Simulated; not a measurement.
# Fe2C2O6, a composed functional +U: a self-consistent calculation at fixed positions

Program: an electronic-structure code (development build), plane waves with its own PAW datasets. The cell matches entry 9014944 of the Crystallography Open Database, at 0.960 times its volume per atom.

## Input

Lengths are in Å, energies in eV and positions fractional. Keys for the starting density, mixing and convergence are left out.

```yaml
crystal:
  lattice:
    - [2.22675563, 1.2856184, 4.38708349]
    - [-2.22675563, 1.2856184, 4.38708349]
    - [0.0, -2.5712368, 4.38708349]
  atoms:
    - { symbol: Fe, position: [0.0, 0.0, 0.0] }
    - { symbol: Fe, position: [0.5, 0.5, 0.5] }
    - { symbol: C, position: [0.25, 0.25, 0.25] }
    - { symbol: C, position: [0.75, 0.75, 0.75] }
    - { symbol: O, position: [0.528, 0.972, 0.25] }
    - { symbol: O, position: [0.25, 0.528, 0.972] }
    - { symbol: O, position: [0.972, 0.25, 0.528] }
    - { symbol: O, position: [0.472, 0.028, 0.75] }
    - { symbol: O, position: [0.75, 0.472, 0.028] }
    - { symbol: O, position: [0.028, 0.75, 0.472] }
  symmetry: { detect: false, time_reversal: true }
kpoints:
  mp_grid: { grid: [5, 5, 5], shift: [0.0, 0.0, 0.0] }
magnetization:
  spin_polarized: true
scf:
  occupations: { method: fermi_dirac }
  lower_state_search: "off"
hamiltonian:
  pseudopotentials: { kind: paw }
  xc:
    exchange: { pbe: { weight: 1.0, kappa: 0.762, mu: 0.147 } }
    correlation: { lda: 1.0 }
  hubbard:
    projectors: all-electron-ortho-atomic
    sites: [{ species: Fe, l: d, u: 2.22, j: 0.87 }]
basis:
  ecutwfc: 420
```

## Result

- Free energy: -12875.9045 eV per cell, -1287.5905 eV per atom (its zero depends on the PAW datasets)
- Energy extrapolated to zero smearing: -12875.9045 eV per cell
- Valence electrons: 76
- k-points at the start of the run: 63
- Spin: collinear
- Total spin moment of the cell: about 0.0 μB

Electrons near each atom are the smooth valence density's integral over a sphere (radii in Å: Fe 1.40, C 1.06, O 0.95). The spheres may overlap, only waves up to 11 Å⁻¹ are summed, and the values aren't ionic charges. The spin moments are the program's own, from other spheres that don't overlap.

| Atom | Electrons | Spin moment, μB |
|---|---|---|
| Fe 1 | 16.57 | 0.05 |
| Fe 2 | 16.57 | -0.05 |
| C 3 | 6.61 | 0.00 |
| C 4 | 6.61 | 0.00 |
| O 5 | 6.15 | 0.00 |
| O 6 | 6.15 | 0.00 |
| O 7 | 6.15 | 0.00 |
| O 8 | 6.15 | 0.00 |
| O 9 | 6.15 | 0.00 |
| O 10 | 6.15 | 0.00 |

Long-wave Fourier components of the smooth valence density, as its integral over the cell times exp(-iG·r), in electrons:

| h k l | d, Å | Re | Im |
|---|---|---|---|
| 1 1 0 | 3.328 | 13.4 | 0.00 |
| 0 1 1 | 3.328 | 13.4 | 0.00 |
| 1 0 1 | 3.328 | 13.4 | 0.00 |
| 1 1 2 | 2.503 | 28.7 | 0.00 |
| 1 2 1 | 2.503 | 28.7 | 0.00 |
| 2 1 1 | 2.503 | 28.7 | 0.00 |
| 0 1 -1 | 2.227 | 12.4 | 0.00 |
| 1 0 -1 | 2.227 | 12.4 | 0.00 |
| 1 -1 0 | 2.227 | 12.4 | 0.00 |
| 2 2 2 | 2.193 | -4.93 | 0.00 |
| 1 2 0 | 1.986 | -14.1 | 0.00 |
| 2 1 0 | 1.986 | 14.1 | 0.00 |
| 0 1 2 | 1.986 | -14.1 | 0.00 |
| 1 0 2 | 1.986 | 14.1 | 0.00 |

This state isn't known to be the ground state.
